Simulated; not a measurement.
# Te3Ca3As3, a composed functional: a self-consistent calculation at fixed positions

Program: an electronic-structure code (development build), plane waves with its own PAW datasets. The cell is a known structure type with other elements put in, then strained and with its atoms displaced. It was generated, and needn't be a real material.

## Input

Lengths are in Å, energies in eV and positions fractional. Keys for the starting density, mixing and convergence are left out.

```yaml
crystal:
  lattice:
    - [7.427635, 0.003231, 0.005561]
    - [-3.711019, 6.424866, -0.000239]
    - [0.003296, 0.00174, 4.400441]
  atoms:
    - { symbol: Te, position: [0.229026, 0.005057, 0.012995] }
    - { symbol: Te, position: [0.710046, 0.754804, 0.992244] }
    - { symbol: Te, position: [0.972016, 0.249043, 0.976044] }
    - { symbol: Ca, position: [0.576848, 0.948239, 0.417493] }
    - { symbol: Ca, position: [0.401188, 0.380237, 0.455715] }
    - { symbol: Ca, position: [0.032457, 0.590114, 0.454245] }
    - { symbol: As, position: [0.305192, 0.642662, 0.00644] }
    - { symbol: As, position: [0.663232, 0.334447, 0.020315] }
    - { symbol: As, position: [0.973634, 0.989351, 0.512892] }
kpoints:
  mp_grid: { grid: [3, 3, 4], shift: [0.0, 0.0, 0.0] }
magnetization:
  spin_polarized: false
scf:
  occupations: { method: fermi_dirac }
  lower_state_search: "off"
hamiltonian:
  pseudopotentials: { kind: paw }
  xc: { exchange: r2scan, correlation: pbesol }
basis:
  ecutwfc: 500
```

## Result

- Free energy: -41101.2761 eV per cell, -4566.8085 eV per atom (its zero depends on the PAW datasets)
- Energy extrapolated to zero smearing: -41101.1937 eV per cell
- Valence electrons: 123
- k-points at the start of the run: 19
- Spin: not polarised

Electrons near each atom are the smooth valence density's integral over a sphere (radii in Å: Te 1.40, Ca 1.40, As 1.40). The spheres may overlap, only waves up to 11 Å⁻¹ are summed, and the values aren't ionic charges.

| Atom | Electrons |
|---|---|
| Te 1 | 14.19 |
| Te 2 | 14.25 |
| Te 3 | 14.22 |
| Ca 4 | 8.58 |
| Ca 5 | 8.46 |
| Ca 6 | 8.49 |
| As 7 | 14.29 |
| As 8 | 14.14 |
| As 9 | 14.17 |

Long-wave Fourier components of the smooth valence density, as its integral over the cell times exp(-iG·r), in electrons:

| h k l | d, Å | Re | Im |
|---|---|---|---|
| 1 0 0 | 6.433 | 7.71 | 0.51 |
| 1 -1 0 | 6.429 | 7.89 | 6.81 |
| 0 1 0 | 6.426 | 7.36 | 0.82 |
| 0 0 1 | 4.400 | 28.3 | -7.40 |
| 2 -1 0 | 3.714 | 3.20 | 12.1 |
| 1 1 0 | 3.713 | 15.8 | -5.78 |
| 1 -2 0 | 3.710 | 25.9 | -7.52 |
| 1 0 1 | 3.635 | -8.54 | 6.63 |
| 1 -1 1 | 3.633 | -10.7 | 4.60 |
| 0 1 1 | 3.632 | -7.43 | -1.86 |
| 1 -1 -1 | 3.630 | -6.50 | -3.61 |
| 0 1 -1 | 3.630 | -9.30 | -3.47 |
| 1 0 -1 | 3.629 | -6.66 | -4.71 |
| 2 0 0 | 3.217 | -1.56 | -4.88 |

This state isn't known to be the ground state.
